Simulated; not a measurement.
# Sb2, a composed functional: a self-consistent calculation at fixed positions

Program: an electronic-structure code (development build), plane waves with its own PAW datasets. The cell matches entry 2310880 of the Crystallography Open Database, at 0.996 times its volume per atom.

## Input

Lengths are in Å, energies in eV and positions fractional. Keys for the starting density, mixing and convergence are left out.

```yaml
crystal:
  lattice:
    - [1.64818675, 0.95157671, 3.7385261]
    - [-1.64818675, 0.95157671, 3.7385261]
    - [0.0, -1.90316341, 3.7385261]
  atoms:
    - { symbol: Sb, position: [0.23364, 0.23364, 0.23364] }
    - { symbol: Sb, position: [0.76636, 0.76636, 0.76636] }
kpoints:
  mp_grid: { grid: [6, 6, 6], shift: [0.0, 0.0, 0.0] }
magnetization:
  spin_polarized: false
scf:
  occupations: { method: fermi_dirac, width: 0.0993 }
  lower_state_search: "off"
hamiltonian:
  pseudopotentials: { kind: paw }
  xc:
    exchange: { pbe: { weight: 1.0, kappa: 0.525, mu: 0.126 } }
    correlation: pbe
basis:
  ecutwfc: 420
```

## Result

- Free energy: -12790.3826 eV per cell, -6395.1913 eV per atom (its zero depends on the PAW datasets)
- Energy extrapolated to zero smearing: -12790.3721 eV per cell
- Valence electrons: 30
- k-points at the start of the run: 32
- Spin: not polarised

Electrons near each atom are the smooth valence density's integral over a sphere (radii in Å: Sb 1.40). The spheres may overlap, only waves up to 11 Å⁻¹ are summed, and the values aren't ionic charges.

| Atom | Electrons |
|---|---|
| Sb 1 | 13.92 |
| Sb 2 | 13.92 |

Long-wave Fourier components of the smooth valence density, as its integral over the cell times exp(-iG·r), in electrons:

| h k l | d, Å | Re | Im |
|---|---|---|---|
| 1 1 1 | 3.739 | -6.32 | 0.00 |
| 0 0 1 | 2.767 | 1.72 | 0.00 |
| 0 1 0 | 2.767 | 1.72 | 0.00 |
| 1 0 0 | 2.767 | 1.72 | 0.00 |
| 1 0 1 | 2.544 | -15.0 | 0.00 |
| 1 1 0 | 2.544 | -15.0 | 0.00 |
| 0 1 1 | 2.544 | -15.0 | 0.00 |
| 1 1 2 | 2.000 | 10.7 | 0.00 |
| 2 1 1 | 2.000 | 10.7 | 0.00 |
| 1 2 1 | 2.000 | 10.7 | 0.00 |
| 2 2 2 | 1.869 | -8.62 | 0.00 |
| 2 1 2 | 1.764 | 4.89 | 0.00 |
| 1 2 2 | 1.764 | 4.89 | 0.00 |
| 2 2 1 | 1.764 | 4.89 | 0.00 |

This state isn't known to be the ground state.
